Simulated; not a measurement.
# Ba6N4Ge4, PBE: a self-consistent calculation at fixed positions

Program: an electronic-structure code (development build), plane waves with its own PAW datasets. The cell matches entry 1005031 of the Crystallography Open Database, at 1.027 times its volume per atom.

## Input

Lengths are in Å, energies in eV and positions fractional. Keys for the starting density, mixing and convergence are left out.

```yaml
crystal:
  lattice:
    - [9.704751, 0.0, 0.0]
    - [0.0, 4.08242, 0.0]
    - [-4.085245, 0.0, 9.371699]
  atoms:
    - { symbol: Ba, position: [0.0287, 0.25, 0.1739] }
    - { symbol: Ba, position: [0.9713, 0.75, 0.8261] }
    - { symbol: "N", position: [0.0715, 0.25, 0.6764] }
    - { symbol: "N", position: [0.9285, 0.75, 0.3236] }
    - { symbol: "N", position: [0.183, 0.25, 0.0003] }
    - { symbol: "N", position: [0.817, 0.75, 0.9997] }
    - { symbol: Ge, position: [0.2468, 0.25, 0.8472] }
    - { symbol: Ge, position: [0.7532, 0.75, 0.1528] }
    - { symbol: Ge, position: [0.4218, 0.25, 0.4455] }
    - { symbol: Ge, position: [0.5782, 0.75, 0.5545] }
    - { symbol: Ba, position: [0.6143, 0.25, 0.8558] }
    - { symbol: Ba, position: [0.3857, 0.75, 0.1442] }
    - { symbol: Ba, position: [0.8123, 0.25, 0.4416] }
    - { symbol: Ba, position: [0.1877, 0.75, 0.5584] }
kpoints:
  mp_grid: { grid: [2, 5, 2], shift: [0.5, 0.5, 0.5] }
magnetization:
  spin_polarized: false
scf:
  occupations: { method: fermi_dirac }
  lower_state_search: "off"
hamiltonian:
  pseudopotentials: { kind: paw }
  xc: pbe
basis:
  ecutwfc: 420
```

## Result

- Free energy: -54421.7724 eV per cell, -3887.2695 eV per atom (its zero depends on the PAW datasets)
- Energy extrapolated to zero smearing: -54421.7075 eV per cell
- Valence electrons: 136
- k-points at the start of the run: 6
- Spin: not polarised

Electrons near each atom are the smooth valence density's integral over a sphere (radii in Å: Ba 1.40, N 1.02, Ge 1.40). The spheres may overlap, only waves up to 11 Å⁻¹ are summed, and the values aren't ionic charges.

| Atom | Electrons |
|---|---|
| Ba 1 | 7.41 |
| Ba 2 | 7.41 |
| N 3 | 4.75 |
| N 4 | 4.75 |
| N 5 | 4.75 |
| N 6 | 4.75 |
| Ge 7 | 13.41 |
| Ge 8 | 13.41 |
| Ge 9 | 12.88 |
| Ge 10 | 12.88 |
| Ba 11 | 7.38 |
| Ba 12 | 7.38 |
| Ba 13 | 7.40 |
| Ba 14 | 7.40 |

Long-wave Fourier components of the smooth valence density, as its integral over the cell times exp(-iG·r), in electrons:

| h k l | d, Å | Re | Im |
|---|---|---|---|
| 0 0 1 | 9.372 | -2.00 | 0.00 |
| 1 0 0 | 8.896 | 0.39 | 0.00 |
| 1 0 -1 | 8.323 | 0.75 | 0.00 |
| 1 0 1 | 5.455 | 30.8 | 0.00 |
| 1 0 -2 | 5.063 | -27.6 | 0.00 |
| 2 0 -1 | 4.836 | -42.6 | 0.00 |
| 0 0 2 | 4.686 | 13.1 | 0.00 |
| 2 0 0 | 4.448 | -6.25 | 0.00 |
| 2 0 -2 | 4.162 | 11.1 | 0.00 |
| 0 1 1 | 3.743 | 13.0 | 0.00 |
| 0 1 -1 | 3.743 | -13.0 | 0.00 |
| 1 1 0 | 3.710 | -29.4 | 0.00 |
| 1 -1 0 | 3.710 | 29.4 | 0.00 |
| 1 1 -1 | 3.665 | -11.6 | 0.00 |

This state isn't known to be the ground state.
